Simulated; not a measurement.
# Ca2TiWO6, r2SCAN: a self-consistent calculation at fixed positions

Program: an electronic-structure code (development build), plane waves with its own PAW datasets. The cell is a known structure type with other elements put in, at an estimated volume. It was generated, and needn't be a real material.

## Input

Lengths are in Å, energies in eV and positions fractional. Keys for the starting density, mixing and convergence are left out.

```yaml
crystal:
  lattice:
    - [0.0, 3.71852568, 3.71852568]
    - [3.71852568, 0.0, 3.71852568]
    - [3.71852568, 3.71852568, 0.0]
  atoms:
    - { symbol: Ca, position: [0.25, 0.25, 0.25] }
    - { symbol: Ca, position: [0.75, 0.75, 0.75] }
    - { symbol: Ti, position: [0.5, 0.5, 0.5] }
    - { symbol: W, position: [0.0, 0.0, 0.0] }
    - { symbol: O, position: [0.7628, 0.2372, 0.2372] }
    - { symbol: O, position: [0.2372, 0.7628, 0.2372] }
    - { symbol: O, position: [0.2372, 0.7628, 0.7628] }
    - { symbol: O, position: [0.7628, 0.2372, 0.7628] }
    - { symbol: O, position: [0.2372, 0.2372, 0.7628] }
    - { symbol: O, position: [0.7628, 0.7628, 0.2372] }
kpoints:
  mp_grid: { grid: [4, 4, 4], shift: [0.0, 0.0, 0.0] }
magnetization:
  spin_polarized: false
scf:
  occupations: { method: fermi_dirac }
  lower_state_search: "off"
hamiltonian:
  pseudopotentials: { kind: paw }
  xc: r2scan
basis:
  ecutwfc: 500
```

## Result

- Free energy: -19966.4491 eV per cell, -1996.6449 eV per atom (its zero depends on the PAW datasets)
- Energy extrapolated to zero smearing: -19966.4196 eV per cell
- Valence electrons: 82
- k-points at the start of the run: 8
- Spin: not polarised

Electrons near each atom are the smooth valence density's integral over a sphere (radii in Å: Ca 1.40, Ti 1.40, W 1.40, O 0.95). The spheres may overlap, only waves up to 11 Å⁻¹ are summed, and the values aren't ionic charges.

| Atom | Electrons |
|---|---|
| Ca 1 | 8.47 |
| Ca 2 | 8.47 |
| Ti 3 | 12.25 |
| W 4 | 15.92 |
| O 5 | 6.00 |
| O 6 | 6.00 |
| O 7 | 6.00 |
| O 8 | 6.00 |
| O 9 | 6.00 |
| O 10 | 6.00 |

Long-wave Fourier components of the smooth valence density, as its integral over the cell times exp(-iG·r), in electrons:

| h k l | d, Å | Re | Im |
|---|---|---|---|
| 0 1 0 | 4.294 | 3.23 | 0.00 |
| 1 0 0 | 4.294 | 3.23 | 0.00 |
| 0 0 1 | 4.294 | 3.23 | 0.00 |
| 1 1 1 | 4.294 | 3.23 | 0.00 |
| 1 1 0 | 3.719 | 14.4 | 0.00 |
| 0 1 1 | 3.719 | 14.4 | 0.00 |
| 1 0 1 | 3.719 | 14.4 | 0.00 |
| 1 -1 0 | 2.629 | 14.6 | 0.00 |
| 0 1 -1 | 2.629 | 14.6 | 0.00 |
| 1 0 -1 | 2.629 | 14.6 | 0.00 |
| 1 2 1 | 2.629 | 14.6 | 0.00 |
| 2 1 1 | 2.629 | 14.6 | 0.00 |
| 1 1 2 | 2.629 | 14.6 | 0.00 |
| 0 2 1 | 2.242 | -1.19 | 0.00 |

This state isn't known to be the ground state.
